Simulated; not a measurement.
# Y2HoF6Li, PBE +U: a self-consistent calculation at fixed positions

Program: an electronic-structure code (development build), plane waves with its own PAW datasets. The cell is a known structure type with other elements put in, at an estimated volume. It was generated, and needn't be a real material.

## Input

Lengths are in Å, energies in eV and positions fractional. Keys for the starting density, mixing and convergence are left out.

```yaml
crystal:
  lattice:
    - [0.0, 4.06625411, 4.06625411]
    - [4.06625411, 0.0, 4.06625411]
    - [4.06625411, 4.06625411, 0.0]
  atoms:
    - { symbol: "Y", position: [0.25, 0.25, 0.25] }
    - { symbol: "Y", position: [0.75, 0.75, 0.75] }
    - { symbol: Ho, position: [0.0, 0.0, 0.0] }
    - { symbol: F, position: [0.7658, 0.2342, 0.2342] }
    - { symbol: F, position: [0.2342, 0.7658, 0.2342] }
    - { symbol: F, position: [0.2342, 0.7658, 0.7658] }
    - { symbol: F, position: [0.7658, 0.2342, 0.7658] }
    - { symbol: F, position: [0.2342, 0.2342, 0.7658] }
    - { symbol: F, position: [0.7658, 0.7658, 0.2342] }
    - { symbol: Li, position: [0.5, 0.5, 0.5] }
kpoints:
  mp_grid: { grid: [4, 4, 4], shift: [0.0, 0.0, 0.0] }
magnetization:
  spin_polarized: true
scf:
  occupations: { method: fermi_dirac }
hamiltonian:
  pseudopotentials: { kind: paw }
  xc: pbe
  hubbard:
    projectors: all-electron-ortho-atomic
    sites: [{ species: Ho, l: f, u: 4.3, j: 0.64 }]
basis:
  ecutwfc: 420
```

## Result

- Free energy: -24075.0820 eV per cell, -2407.5082 eV per atom (its zero depends on the PAW datasets)
- Energy extrapolated to zero smearing: -24074.9924 eV per cell
- Valence electrons: 88
- k-points at the start of the run: 36 (the crystal's symmetry wasn't imposed)
- Spin: collinear
- Total spin moment of the cell: about 0.8 μB

Electrons near each atom are the smooth valence density's integral over a sphere (radii in Å: Y 1.40, Ho 1.40, F 0.96, Li 1.40). The spheres may overlap, only waves up to 11 Å⁻¹ are summed, and the values aren't ionic charges. The spin moments are the program's own, from other spheres that don't overlap.

| Atom | Electrons | Spin moment, μB |
|---|---|---|
| Y 1 | 8.88 | -0.72 |
| Y 2 | 8.88 | -0.72 |
| Ho 3 | 20.79 | 3.78 |
| F 4 | 6.81 | -0.02 |
| F 5 | 6.81 | -0.02 |
| F 6 | 6.81 | -0.02 |
| F 7 | 6.81 | -0.02 |
| F 8 | 6.81 | -0.02 |
| F 9 | 6.81 | -0.02 |
| Li 10 | 2.90 | -0.01 |

Eigenvalues of the Hubbard occupation matrices (spin up; spin down):

- Ho 3 4f: 1.00 1.00 1.00 1.00 1.00 1.00 1.00; 0.01 0.04 0.04 0.04 1.00 1.00 1.00

Long-wave Fourier components of the smooth valence density, as its integral over the cell times exp(-iG·r), in electrons:

| h k l | d, Å | Re | Im |
|---|---|---|---|
| 0 0 1 | 4.695 | 18.5 | 0.00 |
| 0 1 0 | 4.695 | 18.5 | 0.00 |
| 1 0 0 | 4.695 | 18.5 | 0.00 |
| 1 1 1 | 4.695 | 18.5 | 0.00 |
| 0 1 1 | 4.066 | 16.7 | 0.00 |
| 1 0 1 | 4.066 | 16.7 | 0.00 |
| 1 1 0 | 4.066 | 16.7 | 0.00 |
| 1 2 1 | 2.875 | 14.7 | 0.00 |
| 2 1 1 | 2.875 | 14.7 | 0.00 |
| 0 1 -1 | 2.875 | 14.7 | 0.00 |
| 1 0 -1 | 2.875 | 14.7 | 0.00 |
| 1 1 2 | 2.875 | 14.7 | 0.00 |
| 1 -1 0 | 2.875 | 14.7 | 0.00 |
| 0 1 2 | 2.452 | 9.02 | 0.00 |

This state isn't known to be the ground state. An open f shell has many self-consistent states, and a run often ends in a higher one.
